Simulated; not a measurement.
# B12, r2SCAN: a self-consistent calculation at fixed positions

Program: an electronic-structure code (development build), plane waves with its own PAW datasets. The cell matches entry 9011036 of the Crystallography Open Database, at 0.972 times its volume per atom.

## Input

Lengths are in Å, energies in eV and positions fractional. Keys for the starting density, mixing and convergence are left out.

```yaml
crystal:
  lattice:
    - [4.862381, 0.0, 0.0]
    - [-2.431191, 4.210953, 0.0]
    - [-2.431191, 1.403651, 4.150064]
  atoms:
    - { symbol: B, position: [0.0104, 0.9896, 0.6781] }
    - { symbol: B, position: [0.0104, 0.3427, 0.6781] }
    - { symbol: B, position: [0.6573, 0.9896, 0.6781] }
    - { symbol: B, position: [0.9896, 0.0104, 0.3219] }
    - { symbol: B, position: [0.3427, 0.0104, 0.3219] }
    - { symbol: B, position: [0.9896, 0.6573, 0.3219] }
    - { symbol: B, position: [0.2206, 0.7794, 0.0735] }
    - { symbol: B, position: [0.2206, 0.3677, 0.0735] }
    - { symbol: B, position: [0.6323, 0.7794, 0.0735] }
    - { symbol: B, position: [0.7794, 0.2206, 0.9265] }
    - { symbol: B, position: [0.3677, 0.2206, 0.9265] }
    - { symbol: B, position: [0.7794, 0.6323, 0.9265] }
kpoints:
  mp_grid: { grid: [5, 5, 4], shift: [0.0, 0.0, 0.5] }
magnetization:
  spin_polarized: false
scf:
  occupations: { method: fermi_dirac }
  lower_state_search: "off"
hamiltonian:
  pseudopotentials: { kind: paw }
  xc: r2scan
basis:
  ecutwfc: 500
```

## Result

- Free energy: -1878.5652 eV per cell, -156.5471 eV per atom (its zero depends on the PAW datasets)
- Energy extrapolated to zero smearing: -1878.5652 eV per cell
- Valence electrons: 36
- k-points at the start of the run: 30
- Spin: not polarised

Electrons near each atom are the smooth valence density's integral over a sphere (radii in Å: B 1.15). The spheres may overlap, only waves up to 11 Å⁻¹ are summed, and the values aren't ionic charges.

| Atom | Electrons |
|---|---|
| B 1 | 3.79 |
| B 2 | 3.79 |
| B 3 | 3.79 |
| B 4 | 3.79 |
| B 5 | 3.79 |
| B 6 | 3.79 |
| B 7 | 3.52 |
| B 8 | 3.52 |
| B 9 | 3.52 |
| B 10 | 3.52 |
| B 11 | 3.52 |
| B 12 | 3.52 |

Long-wave Fourier components of the smooth valence density, as its integral over the cell times exp(-iG·r), in electrons:

| h k l | d, Å | Re | Im |
|---|---|---|---|
| 0 0 1 | 4.150 | 5.11 | 0.00 |
| 0 1 0 | 3.989 | 4.66 | 0.00 |
| 1 0 0 | 3.989 | 4.66 | 0.00 |
| 1 -1 -1 | 3.989 | 4.66 | 0.00 |
| 0 1 1 | 3.488 | 0.91 | 0.00 |
| 1 0 -1 | 3.488 | 0.91 | 0.00 |
| 1 -1 0 | 3.488 | 0.91 | 0.00 |
| 1 -1 -2 | 2.503 | -4.20 | 0.00 |
| 0 1 -1 | 2.503 | -4.20 | 0.00 |
| 1 0 1 | 2.503 | -4.20 | 0.00 |
| 1 1 0 | 2.431 | -1.92 | 0.00 |
| 1 -2 -1 | 2.431 | -1.92 | 0.00 |
| 2 -1 -1 | 2.431 | -1.92 | 0.00 |
| 0 1 2 | 2.143 | -1.04 | 0.00 |

This state isn't known to be the ground state.
